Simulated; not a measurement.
# Li2K2Se2, a composed functional: a self-consistent calculation at fixed positions

Program: an electronic-structure code (development build), plane waves with its own PAW datasets. The cell matches entry 7222979 of the Crystallography Open Database, at 1.043 times its volume per atom.

## Input

Lengths are in Å, energies in eV and positions fractional. Keys for the starting density, mixing and convergence are left out.

```yaml
crystal:
  lattice:
    - [4.581394, 0.0, 0.0]
    - [0.0, 4.581394, 0.0]
    - [0.0, 0.0, 7.344227]
  atoms:
    - { symbol: Li, position: [0.75, 0.25, 0.0] }
    - { symbol: Li, position: [0.25, 0.75, 0.0] }
    - { symbol: K, position: [0.25, 0.25, 0.6453] }
    - { symbol: K, position: [0.75, 0.75, 0.3547] }
    - { symbol: Se, position: [0.25, 0.25, 0.1996] }
    - { symbol: Se, position: [0.75, 0.75, 0.8004] }
kpoints:
  mp_grid: { grid: [4, 4, 3], shift: [0.0, 0.0, 0.5] }
magnetization:
  spin_polarized: false
scf:
  occupations: { method: fermi_dirac }
  lower_state_search: "off"
hamiltonian:
  pseudopotentials: { kind: paw }
  xc: { exchange: { slater: 0.56, rpw86: 0.44 }, correlation: pbesol }
basis:
  ecutwfc: 420
```

## Result

- Free energy: -14282.1266 eV per cell, -2380.3544 eV per atom (its zero depends on the PAW datasets)
- Energy extrapolated to zero smearing: -14282.1266 eV per cell
- Valence electrons: 56
- k-points at the start of the run: 12
- Spin: not polarised

Electrons near each atom are the smooth valence density's integral over a sphere (radii in Å: Li 1.40, K 1.40, Se 1.40). The spheres may overlap, only waves up to 11 Å⁻¹ are summed, and the values aren't ionic charges.

| Atom | Electrons |
|---|---|
| Li 1 | 2.63 |
| Li 2 | 2.63 |
| K 3 | 7.84 |
| K 4 | 7.84 |
| Se 5 | 14.99 |
| Se 6 | 14.99 |

Long-wave Fourier components of the smooth valence density, as the integral over the cell of the density times exp(-iG·r), in electrons:

| h k l | d, Å | Re | Im |
|---|---|---|---|
| 0 0 1 | 7.344 | 5.03 | 0.00 |
| 0 1 1 | 3.887 | -14.4 | 0.00 |
| 0 1 -1 | 3.887 | 14.4 | 0.00 |
| 1 0 1 | 3.887 | -14.4 | 0.00 |
| 1 0 -1 | 3.887 | 14.4 | 0.00 |
| 0 0 2 | 3.672 | -18.9 | 0.00 |
| 1 1 0 | 3.240 | -29.9 | 0.00 |
| 1 -1 0 | 3.240 | 29.9 | 0.00 |
| 1 1 1 | 2.964 | 3.05 | 0.00 |
| 1 1 -1 | 2.964 | 3.05 | 0.00 |
| 1 -1 1 | 2.964 | -3.05 | 0.00 |
| 1 -1 -1 | 2.964 | -3.05 | 0.00 |
| 0 1 2 | 2.865 | -21.8 | 0.00 |
| 0 1 -2 | 2.865 | 21.8 | 0.00 |

This state isn't known to be the ground state.
